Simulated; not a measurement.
# PbTiO3, PBE with spin-orbit coupling: a self-consistent calculation at fixed positions

Program: an electronic-structure code (development build), plane waves with its own PAW datasets. The cell matches entry 1011028 of the Crystallography Open Database, at 1.028 times its volume per atom.

## Input

Lengths are in Å, energies in eV and positions fractional. Keys for the starting density, mixing and convergence are left out.

```yaml
crystal:
  lattice:
    - [4.03735111, 0.0, 0.0]
    - [0.0, 4.25032139, 0.0]
    - [0.0, 0.0, 3.91118389]
  atoms:
    - { symbol: Pb, position: [0.0, 0.0, 0.0] }
    - { symbol: Ti, position: [0.5, 0.5, 0.5], spin: 1, spin_axis: [0.0, 0.0, 1.0] }
    - { symbol: O, position: [0.5, 0.5, 0.0] }
    - { symbol: O, position: [0.5, 0.0, 0.5] }
    - { symbol: O, position: [0.0, 0.5, 0.5] }
kpoints:
  mp_grid: { grid: [5, 4, 5], shift: [0.0, 0.5, 0.0] }
magnetization:
  noncollinear: true
  spin_orbit: true
scf:
  occupations: { method: fermi_dirac }
hamiltonian:
  pseudopotentials: { kind: paw_fr }
  xc: pbe
basis:
  ecutwfc: 420
```

## Result

- Free energy: -16150.5318 eV per cell, -3230.1064 eV per atom (its zero depends on the PAW datasets)
- Energy extrapolated to zero smearing: -16150.5317 eV per cell
- Valence electrons: 44
- k-points at the start of the run: 18
- Spin: spinor wavefunctions, with every site's spin moment under 0.01 μB

Electrons near each atom are the smooth valence density's integral over a sphere (radii in Å: Pb 1.40, Ti 1.40, O 0.95). The spheres may overlap, only waves up to 11 Å⁻¹ are summed, and the values aren't ionic charges.

| Atom | Electrons |
|---|---|
| Pb 1 | 11.74 |
| Ti 2 | 11.47 |
| O 3 | 5.67 |
| O 4 | 5.59 |
| O 5 | 5.63 |

Long-wave Fourier components of the smooth valence density, as the integral over the cell of the density times exp(-iG·r), in electrons:

| h k l | d, Å | Re | Im |
|---|---|---|---|
| 0 1 0 | 4.250 | -4.36 | 0.00 |
| 1 0 0 | 4.037 | -4.34 | 0.00 |
| 0 0 1 | 3.911 | -4.33 | 0.00 |
| 1 1 0 | 2.927 | 9.81 | 0.00 |
| 1 -1 0 | 2.927 | 9.81 | 0.00 |
| 0 1 1 | 2.878 | 9.63 | 0.00 |
| 0 1 -1 | 2.878 | 9.63 | 0.00 |
| 1 0 1 | 2.809 | 9.38 | 0.00 |
| 1 0 -1 | 2.809 | 9.38 | 0.00 |
| 1 1 1 | 2.344 | 10.8 | 0.00 |
| 1 1 -1 | 2.344 | 10.8 | 0.00 |
| 1 -1 1 | 2.344 | 10.8 | 0.00 |
| 1 -1 -1 | 2.344 | 10.8 | 0.00 |
| 0 2 0 | 2.125 | 19.8 | 0.00 |

This state isn't known to be the ground state.
